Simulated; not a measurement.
# Pr2Fe4, PBE: a self-consistent calculation at fixed positions

Program: an electronic-structure code (development build), plane waves with its own PAW datasets. The cell matches entry 1523021 of the Crystallography Open Database, at 1.045 times its volume per atom.

## Input

Lengths are in Å, energies in eV and positions fractional. Keys for the starting density, mixing and convergence are left out.

```yaml
crystal:
  lattice:
    - [0.0, 3.912421, 3.912421]
    - [3.912421, 0.0, 3.912421]
    - [3.912421, 3.912421, 0.0]
  atoms:
    - { symbol: Pr, position: [0.0, 0.0, 0.0] }
    - { symbol: Pr, position: [0.25, 0.25, 0.25] }
    - { symbol: Fe, position: [0.625, 0.625, 0.625] }
    - { symbol: Fe, position: [0.125, 0.625, 0.625] }
    - { symbol: Fe, position: [0.625, 0.625, 0.125] }
    - { symbol: Fe, position: [0.625, 0.125, 0.625] }
kpoints:
  mp_grid: { grid: [4, 4, 4], shift: [0.0, 0.0, 0.0] }
magnetization:
  spin_polarized: false
scf:
  occupations: { method: fermi_dirac }
  lower_state_search: "off"
hamiltonian:
  pseudopotentials: { kind: paw }
  xc: pbe
basis:
  ecutwfc: 420
```

## Result

- Free energy: -31787.5183 eV per cell, -5297.9197 eV per atom (its zero depends on the PAW datasets)
- Energy extrapolated to zero smearing: -31787.0143 eV per cell
- Valence electrons: 90
- k-points at the start of the run: 8
- Spin: not polarised

Electrons near each atom are the smooth valence density's integral over a sphere (radii in Å: Pr 1.40, Fe 1.40). The spheres may overlap, only waves up to 11 Å⁻¹ are summed, and the values aren't ionic charges.

| Atom | Electrons |
|---|---|
| Pr 1 | 10.43 |
| Pr 2 | 10.43 |
| Fe 3 | 15.36 |
| Fe 4 | 15.36 |
| Fe 5 | 15.36 |
| Fe 6 | 15.36 |

Long-wave Fourier components of the smooth valence density, as its integral over the cell times exp(-iG·r), in electrons:

| h k l | d, Å | Re | Im |
|---|---|---|---|
| 0 0 1 | 4.518 | -10.7 | 10.7 |
| 0 1 0 | 4.518 | -10.7 | 10.7 |
| 1 0 0 | 4.518 | -10.7 | 10.7 |
| 1 1 1 | 4.518 | -10.7 | -10.7 |
| 0 1 -1 | 2.767 | 9.74 | 0.00 |
| 1 0 -1 | 2.767 | 9.74 | 0.00 |
| 1 1 2 | 2.767 | 9.74 | 0.00 |
| 1 2 1 | 2.767 | 9.74 | 0.00 |
| 1 -1 0 | 2.767 | 9.74 | 0.00 |
| 2 1 1 | 2.767 | 9.74 | 0.00 |
| 0 1 2 | 2.359 | 17.4 | 17.4 |
| 0 2 1 | 2.359 | 17.4 | 17.4 |
| 1 0 2 | 2.359 | 17.4 | 17.4 |
| 1 1 -1 | 2.359 | 17.4 | -17.4 |

This state isn't known to be the ground state.
